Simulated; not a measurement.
# Ba2Zn2Pt2O2, PBE: a self-consistent calculation at fixed positions

Program: an electronic-structure code (development build), plane waves with its own PAW datasets. The cell is a known structure type with other elements put in, at an estimated volume. It was generated, and needn't be a real material.

## Input

Lengths are in Å, energies in eV and positions fractional. Keys for the starting density, mixing and convergence are left out.

```yaml
crystal:
  lattice:
    - [3.915885, 0.0, 0.0]
    - [1.957942, -6.352404, 0.0]
    - [0.0, 0.0, -6.046449]
  atoms:
    - { symbol: Ba, position: [0.39205, 0.2159, 0.75] }
    - { symbol: Ba, position: [0.60795, 0.7841, 0.25] }
    - { symbol: Zn, position: [0.09778, 0.80444, 0.75] }
    - { symbol: Zn, position: [0.90222, 0.19556, 0.25] }
    - { symbol: Pt, position: [0.69394, 0.61212, 0.75] }
    - { symbol: Pt, position: [0.30606, 0.38788, 0.25] }
    - { symbol: O, position: [0.0, 0.0, 0.0] }
    - { symbol: O, position: [0.0, 0.0, 0.5] }
kpoints:
  mp_grid: { grid: [5, 3, 3], shift: [0.0, 0.5, 0.0] }
magnetization:
  spin_polarized: false
scf:
  occupations: { method: fermi_dirac }
  lower_state_search: "off"
hamiltonian:
  pseudopotentials: { kind: paw }
  xc: pbe
basis:
  ecutwfc: 420
```

## Result

- Free energy: -44721.3404 eV per cell, -5590.1676 eV per atom (its zero depends on the PAW datasets)
- Energy extrapolated to zero smearing: -44721.3375 eV per cell
- Valence electrons: 92
- k-points at the start of the run: 16
- Spin: not polarised

Electrons near each atom are the smooth valence density's integral over a sphere (radii in Å: Ba 1.40, Zn 1.40, Pt 1.40, O 0.95). The spheres may overlap, only waves up to 11 Å⁻¹ are summed, and the values aren't ionic charges.

| Atom | Electrons |
|---|---|
| Ba 1 | 7.43 |
| Ba 2 | 7.43 |
| Zn 3 | 12.08 |
| Zn 4 | 12.08 |
| Pt 5 | 17.12 |
| Pt 6 | 17.12 |
| O 7 | 5.65 |
| O 8 | 5.65 |

Long-wave Fourier components of the smooth valence density, as its integral over the cell times exp(-iG·r), in electrons:

| h k l | d, Å | Re | Im |
|---|---|---|---|
| 0 1 0 | 6.352 | -2.51 | 0.00 |
| 0 1 1 | 4.380 | -25.8 | 0.00 |
| 0 1 -1 | 4.380 | 25.8 | 0.00 |
| 1 0 0 | 3.742 | 8.86 | 0.00 |
| 1 1 0 | 3.742 | 8.86 | 0.00 |
| 1 1 1 | 3.182 | 6.84 | 0.00 |
| 1 1 -1 | 3.182 | -6.84 | 0.00 |
| 1 0 1 | 3.182 | -6.84 | 0.00 |
| 1 0 -1 | 3.182 | 6.84 | 0.00 |
| 0 2 0 | 3.176 | -7.46 | 0.00 |
| 0 0 2 | 3.023 | -36.6 | 0.00 |
| 1 2 0 | 2.875 | 25.5 | 0.00 |
| 1 -1 0 | 2.875 | 25.5 | 0.00 |
| 0 2 1 | 2.812 | 12.7 | 0.00 |

This state isn't known to be the ground state.
